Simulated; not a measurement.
# Hg5Ce, r2SCAN +U: a self-consistent calculation at fixed positions

Program: an electronic-structure code (development build), plane waves with its own PAW datasets. The cell is a known structure type with other elements put in, then strained and with its atoms displaced. It was generated, and needn't be a real material.

## Input

Lengths are in Å, energies in eV and positions fractional. Keys for the starting density, mixing and convergence are left out.

```yaml
crystal:
  lattice:
    - [3.145803, 5.36389, -0.003044]
    - [-3.18996, 5.389384, -0.015135]
    - [0.009414, -0.008172, 4.977586]
  atoms:
    - { symbol: Hg, position: [0.339902, 0.322041, 0.000293] }
    - { symbol: Hg, position: [0.656061, 0.669772, 0.98876] }
    - { symbol: Ce, position: [0.999532, 0.995673, 0.992] }
    - { symbol: Hg, position: [0.498074, 0.48552, 0.500094] }
    - { symbol: Hg, position: [0.489059, 0.003835, 0.490354] }
    - { symbol: Hg, position: [0.992157, 0.503347, 0.479136] }
kpoints:
  mp_grid: { grid: [4, 4, 4], shift: [0.5, 0.0, 0.5] }
magnetization:
  spin_polarized: false
scf:
  occupations: { method: fermi_dirac, width: 0.0271 }
hamiltonian:
  pseudopotentials: { kind: paw }
  xc: r2scan
  hubbard: { projectors: atomic, sites: [{ species: Ce, l: f, u_eff: 2.83 }] }
basis:
  ecutwfc: 500
```

## Result

- Free energy: -75727.7738 eV per cell, -12621.2956 eV per atom (its zero depends on the PAW datasets)
- Energy extrapolated to zero smearing: -75727.7634 eV per cell
- Valence electrons: 112
- k-points at the start of the run: 32
- Spin: not polarised

Electrons near each atom are the smooth valence density's integral over a sphere (radii in Å: Hg 1.40, Ce 1.40). The spheres may overlap, only waves up to 11 Å⁻¹ are summed, and the values aren't ionic charges.

| Atom | Electrons |
|---|---|
| Hg 1 | 18.60 |
| Hg 2 | 18.59 |
| Ce 3 | 9.16 |
| Hg 4 | 18.57 |
| Hg 5 | 18.57 |
| Hg 6 | 18.56 |

Eigenvalues of the Hubbard occupation matrices (for one spin):

- Ce 3 4f: 0.00 0.00 0.00 0.00 0.01 0.01 0.65

Long-wave Fourier components of the smooth valence density, as its integral over the cell times exp(-iG·r), in electrons:

| h k l | d, Å | Re | Im |
|---|---|---|---|
| 0 1 0 | 5.478 | -24.4 | -1.78 |
| 1 0 0 | 5.439 | -27.4 | -0.76 |
| 1 1 0 | 5.377 | -25.6 | 0.11 |
| 0 0 1 | 4.978 | -8.57 | -1.63 |
| 0 1 -1 | 3.693 | 7.93 | 0.33 |
| 1 0 1 | 3.675 | 3.92 | -1.03 |
| 0 1 1 | 3.675 | 6.09 | 1.97 |
| 1 0 -1 | 3.669 | 5.58 | 1.52 |
| 1 1 -1 | 3.659 | 5.27 | -3.38 |
| 1 1 1 | 3.647 | 6.89 | 1.83 |
| 1 -1 0 | 3.168 | 17.8 | -3.63 |
| 1 2 0 | 3.131 | 17.9 | -0.75 |
| 2 1 0 | 3.109 | 17.5 | 0.46 |
| 0 2 0 | 2.739 | 25.0 | 0.57 |

This state isn't known to be the ground state.
